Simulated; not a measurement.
# O4Al2Rb2, PBE: a self-consistent calculation at fixed positions

Program: an electronic-structure code (development build), plane waves with its own PAW datasets. The cell is strained, with displaced atoms. It was generated, and needn't be a real material.

## Input

Lengths are in Å, energies in eV and positions fractional. Keys for the starting density, mixing and convergence are left out.

```yaml
crystal:
  lattice:
    - [-0.058796, 3.965217, 3.943013]
    - [3.88236, 0.018029, 3.866188]
    - [3.910039, 3.91607, -0.009649]
  atoms:
    - { symbol: O, position: [0.132821, 0.125431, 0.123916] }
    - { symbol: O, position: [0.632443, 0.116784, 0.128099] }
    - { symbol: O, position: [0.132393, 0.117217, 0.627065] }
    - { symbol: O, position: [0.131665, 0.627151, 0.113346] }
    - { symbol: Al, position: [0.002778, 0.997407, 0.00542] }
    - { symbol: Al, position: [0.259733, 0.254427, 0.235538] }
    - { symbol: Rb, position: [0.506578, 0.50137, 0.499107] }
    - { symbol: Rb, position: [0.734935, 0.755566, 0.756974] }
kpoints:
  mp_grid: { grid: [4, 4, 4], shift: [0.5, 0.5, 0.5] }
magnetization:
  spin_polarized: false
scf:
  occupations: { method: fermi_dirac }
  lower_state_search: "off"
hamiltonian:
  pseudopotentials: { kind: paw }
  xc: pbe
basis:
  ecutwfc: 420
```

## Result

- Free energy: -9888.9289 eV per cell, -1236.1161 eV per atom (its zero depends on the PAW datasets)
- Energy extrapolated to zero smearing: -9888.9289 eV per cell
- Valence electrons: 48
- k-points at the start of the run: 32
- Spin: not polarised

Electrons near each atom are the smooth valence density's integral over a sphere (radii in Å: O 0.95, Al 1.40, Rb 1.40). The spheres may overlap, only waves up to 11 Å⁻¹ are summed, and the values aren't ionic charges.

| Atom | Electrons |
|---|---|
| O 1 | 5.90 |
| O 2 | 5.86 |
| O 3 | 5.83 |
| O 4 | 5.91 |
| Al 5 | 5.42 |
| Al 6 | 5.30 |
| Rb 7 | 7.48 |
| Rb 8 | 7.48 |

Long-wave Fourier components of the smooth valence density, as the integral over the cell of the density times exp(-iG·r), in electrons:

| h k l | d, Å | Re | Im |
|---|---|---|---|
| 1 0 0 | 4.600 | 2.02 | -3.19 |
| 0 0 1 | 4.524 | 3.67 | -2.79 |
| 1 1 1 | 4.509 | 2.99 | 3.41 |
| 0 1 0 | 4.481 | 3.64 | -2.52 |
| 1 0 1 | 3.931 | 0.61 | -0.57 |
| 0 1 1 | 3.925 | -0.30 | 0.36 |
| 1 1 0 | 3.908 | 0.01 | -0.54 |
| 1 0 -1 | 2.800 | 8.13 | -0.20 |
| 2 1 1 | 2.796 | 8.11 | 0.40 |
| 1 -1 0 | 2.788 | 8.05 | 0.28 |
| 1 1 2 | 2.767 | 7.98 | 0.29 |
| 0 1 -1 | 2.748 | 7.91 | 0.33 |
| 1 2 1 | 2.740 | 7.80 | 0.24 |
| 2 0 1 | 2.390 | -8.11 | -7.68 |

This state isn't known to be the ground state.
